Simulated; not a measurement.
# Rh4Se8, revPBE +U: a self-consistent calculation at fixed positions

Program: an electronic-structure code (development build), plane waves with its own PAW datasets. The cell is a slab in vacuum. It was generated, and needn't be a real material.

## Input

Lengths are in Å, energies in eV and positions fractional. Keys for the starting density, mixing and convergence are left out.

```yaml
crystal:
  lattice:
    - [6.105777, 0.0, 0.0]
    - [-0.004415, -5.986253, 0.0]
    - [0.0, 0.0, 21.43536721]
  atoms:
    - { symbol: Rh, position: [0.991196, 0.997247, 0.42975284], spin: 1.0 }
    - { symbol: Rh, position: [0.47901, 0.001704, 0.57166217], spin: 1.0 }
    - { symbol: Rh, position: [0.969572, 0.491047, 0.56801183], spin: 1.0 }
    - { symbol: Rh, position: [0.501749, 0.499033, 0.43187059], spin: 1.0 }
    - { symbol: Se, position: [0.363995, 0.374316, 0.53434998], spin: 0.0 }
    - { symbol: Se, position: [0.875867, 0.612514, 0.46070632], spin: 0.0 }
    - { symbol: Se, position: [0.606742, 0.107173, 0.39757124], spin: 0.0 }
    - { symbol: Se, position: [0.092685, 0.867021, 0.60345909], spin: 0.0 }
    - { symbol: Se, position: [0.579242, 0.618659, 0.60116123], spin: 0.0 }
    - { symbol: Se, position: [0.123893, 0.391419, 0.39654091], spin: 0.0 }
    - { symbol: Se, position: [0.367085, 0.862879, 0.46333449], spin: 0.0 }
    - { symbol: Se, position: [0.853921, 0.101377, 0.53578402], spin: 0.0 }
kpoints:
  mp_grid: { grid: [3, 3, 1], shift: [0.5, 0.0, 0.0] }
magnetization:
  spin_polarized: true
scf:
  occupations: { method: fermi_dirac }
hamiltonian:
  pseudopotentials: { kind: paw }
  xc: revpbe
  hubbard:
    projectors: all-electron-ortho-atomic
    sites: [{ species: Rh, l: d, u_eff: 1.51 }]
efield:
  axis: 3
  dipole_correction: true
  amplitude: -0.189
basis:
  ecutwfc: 420
```

## Result

- Free energy: -69418.3288 eV per cell, -5784.8607 eV per atom (its zero depends on the PAW datasets)
- Energy extrapolated to zero smearing: -69418.2449 eV per cell
- Valence electrons: 196
- k-points at the start of the run: 5
- Spin: collinear
- Total spin moment of the cell: about 2.7 μB

Electrons near each atom are the smooth valence density's integral over a sphere (radii in Å: Rh 1.40, Se 1.40). The spheres may overlap, only waves up to 11 Å⁻¹ are summed, and the values aren't ionic charges. The spin moments are the program's own, from other spheres that don't overlap.

| Atom | Electrons | Spin moment, μB |
|---|---|---|
| Rh 1 | 16.27 | 0.47 |
| Rh 2 | 16.33 | 0.44 |
| Rh 3 | 16.26 | 0.47 |
| Rh 4 | 16.39 | 0.37 |
| Se 5 | 15.10 | 0.05 |
| Se 6 | 15.13 | 0.05 |
| Se 7 | 14.96 | 0.02 |
| Se 8 | 14.97 | 0.03 |
| Se 9 | 15.01 | 0.02 |
| Se 10 | 14.97 | 0.03 |
| Se 11 | 15.07 | 0.06 |
| Se 12 | 15.07 | 0.05 |

Long-wave Fourier components of the smooth valence density, as its integral over the cell times exp(-iG·r), in electrons:

| h k l | d, Å | Re | Im |
|---|---|---|---|
| 0 0 1 | 21.435 | -173 | -0.48 |
| 0 0 2 | 10.718 | 114 | 0.84 |
| 0 0 3 | 7.145 | -40.5 | -1.01 |
| 1 0 0 | 6.106 | -1.94 | -0.28 |
| 0 1 0 | 5.986 | -0.93 | 3.02 |
| 1 0 1 | 5.872 | 1.59 | -0.61 |
| 1 0 -1 | 5.872 | 1.84 | 0.52 |
| 0 1 1 | 5.766 | -12.5 | -1.87 |
| 0 1 -1 | 5.766 | 14.6 | -3.16 |
| 0 0 4 | 5.359 | -23.4 | 0.97 |
| 1 0 2 | 5.305 | -0.82 | 1.77 |
| 1 0 -2 | 5.305 | -1.41 | -0.23 |
| 0 1 2 | 5.226 | 16.9 | 0.08 |
| 0 1 -2 | 5.226 | -19.3 | 2.32 |

This state isn't known to be the ground state.
